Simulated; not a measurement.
# Pr2Co2SnC, PBE: a self-consistent calculation at fixed positions

Program: an electronic-structure code (development build), plane waves with its own PAW datasets. The cell is a known structure type with other elements put in, then strained and with its atoms displaced. It was generated, and needn't be a real material.

## Input

Lengths are in Å, energies in eV and positions fractional. Keys for the starting density, mixing and convergence are left out.

```yaml
crystal:
  lattice:
    - [-1.893445, 3.034596, 4.670565]
    - [4.363251, 0.126292, 0.18176]
    - [2.080489, 3.029248, -4.579542]
  atoms:
    - { symbol: Pr, position: [0.189946, 0.68701, 0.804742] }
    - { symbol: Pr, position: [0.813339, 0.310564, 0.184906] }
    - { symbol: Co, position: [0.289388, 0.036545, 0.277125] }
    - { symbol: Co, position: [0.712135, 0.019627, 0.716287] }
    - { symbol: Sn, position: [0.511139, 0.491777, 0.51139] }
    - { symbol: C, position: [0.00145, 0.015833, 0.004793] }
kpoints:
  mp_grid: { grid: [4, 5, 4], shift: [0.5, 0.5, 0.0] }
magnetization:
  spin_polarized: false
scf:
  occupations: { method: fermi_dirac }
  lower_state_search: "off"
hamiltonian:
  pseudopotentials: { kind: paw }
  xc: pbe
basis:
  ecutwfc: 420
```

## Result

- Free energy: -30396.9892 eV per cell, -5066.1649 eV per atom (its zero depends on the PAW datasets)
- Energy extrapolated to zero smearing: -30396.4772 eV per cell
- Valence electrons: 78
- k-points at the start of the run: 40
- Spin: not polarised

Electrons near each atom are the smooth valence density's integral over a sphere (radii in Å: Pr 1.40, Co 1.39, Sn 1.40, C 1.06). The spheres may overlap, only waves up to 11 Å⁻¹ are summed, and the values aren't ionic charges.

| Atom | Electrons |
|---|---|
| Pr 1 | 10.36 |
| Pr 2 | 10.39 |
| Co 3 | 17.23 |
| Co 4 | 17.25 |
| Sn 5 | 12.51 |
| C 6 | 4.02 |

Long-wave Fourier components of the smooth valence density, as its integral over the cell times exp(-iG·r), in electrons:

| h k l | d, Å | Re | Im |
|---|---|---|---|
| 1 0 0 | 5.151 | -8.21 | 0.74 |
| 0 0 1 | 5.033 | -6.83 | 0.81 |
| 1 0 -1 | 4.703 | 31.3 | -0.12 |
| 0 1 0 | 4.074 | 15.1 | -5.94 |
| 1 -1 -1 | 3.828 | 15.4 | 5.37 |
| 0 1 1 | 3.632 | -8.43 | -0.10 |
| 1 -1 0 | 3.438 | -6.54 | -1.48 |
| 1 0 1 | 3.027 | -1.22 | -1.39 |
| 1 1 0 | 2.998 | 11.3 | 0.90 |
| 0 1 -1 | 2.844 | 14.1 | 1.25 |
| 2 0 -1 | 2.813 | -21.8 | 1.26 |
| 1 -1 -2 | 2.765 | 12.3 | -0.71 |
| 1 0 -2 | 2.756 | -17.6 | 0.40 |
| 2 -1 -1 | 2.711 | 10.7 | -1.89 |

This state isn't known to be the ground state.
